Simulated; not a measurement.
# Ru4Ge4Lu4, LDA: a self-consistent calculation at fixed positions

Program: an electronic-structure code (development build), plane waves with its own PAW datasets. The cell matches entry 1521568 of the Crystallography Open Database, at 0.968 times its volume per atom.

## Input

Lengths are in Å, energies in eV and positions fractional. Keys for the starting density, mixing and convergence are left out.

```yaml
crystal:
  lattice:
    - [6.79647649, 0.0, 0.0]
    - [0.0, 4.21280648, 0.0]
    - [0.0, 0.0, 7.22576928]
  atoms:
    - { symbol: Ru, position: [0.158, 0.25, 0.562] }
    - { symbol: Ru, position: [0.342, 0.75, 0.062] }
    - { symbol: Ru, position: [0.658, 0.25, 0.938] }
    - { symbol: Ru, position: [0.842, 0.75, 0.438] }
    - { symbol: Ge, position: [0.794, 0.25, 0.612] }
    - { symbol: Ge, position: [0.706, 0.75, 0.112] }
    - { symbol: Ge, position: [0.294, 0.25, 0.888] }
    - { symbol: Ge, position: [0.206, 0.75, 0.388] }
    - { symbol: Lu, position: [0.495, 0.25, 0.309] }
    - { symbol: Lu, position: [0.005, 0.75, 0.809] }
    - { symbol: Lu, position: [0.995, 0.25, 0.191] }
    - { symbol: Lu, position: [0.505, 0.75, 0.691] }
kpoints:
  mp_grid: { grid: [3, 4, 3], shift: [0.0, 0.5, 0.5] }
magnetization:
  spin_polarized: false
scf:
  occupations: { method: cold, width: 0.0183 }
  lower_state_search: "off"
hamiltonian:
  pseudopotentials: { kind: paw }
  xc: lda
basis:
  ecutwfc: 420
```

## Result

- Free energy: -97876.7565 eV per cell, -8156.3964 eV per atom (its zero depends on the PAW datasets)
- Energy extrapolated to zero smearing: -97876.7562 eV per cell
- Valence electrons: 220
- k-points at the start of the run: 8
- Spin: not polarised

Electrons near each atom are the smooth valence density's integral over a sphere (radii in Å: Ru 1.40, Ge 1.40, Lu 1.40). The spheres may overlap, only waves up to 11 Å⁻¹ are summed, and the values aren't ionic charges.

| Atom | Electrons |
|---|---|
| Ru 1 | 15.43 |
| Ru 2 | 15.43 |
| Ru 3 | 15.43 |
| Ru 4 | 15.43 |
| Ge 5 | 13.45 |
| Ge 6 | 13.45 |
| Ge 7 | 13.45 |
| Ge 8 | 13.45 |
| Lu 9 | 23.02 |
| Lu 10 | 23.02 |
| Lu 11 | 23.02 |
| Lu 12 | 23.02 |

Long-wave Fourier components of the smooth valence density, as its integral over the cell times exp(-iG·r), in electrons:

| h k l | d, Å | Re | Im |
|---|---|---|---|
| 1 0 1 | 4.951 | -5.81 | 0.00 |
| 1 0 -1 | 4.951 | -5.81 | 0.00 |
| 0 1 1 | 3.639 | -26.0 | 0.00 |
| 0 1 -1 | 3.639 | 26.0 | 0.00 |
| 0 0 2 | 3.613 | -17.1 | 0.00 |
| 2 0 0 | 3.398 | 20.7 | 0.00 |
| 1 1 1 | 3.208 | 3.22 | 0.00 |
| 1 1 -1 | 3.208 | 3.22 | 0.00 |
| 1 -1 1 | 3.208 | -3.22 | 0.00 |
| 1 -1 -1 | 3.208 | -3.22 | 0.00 |
| 1 0 2 | 3.190 | 15.5 | 0.00 |
| 1 0 -2 | 3.190 | -15.5 | 0.00 |
| 2 0 1 | 3.075 | 4.46 | 0.00 |
| 2 0 -1 | 3.075 | -4.46 | 0.00 |

This state isn't known to be the ground state.
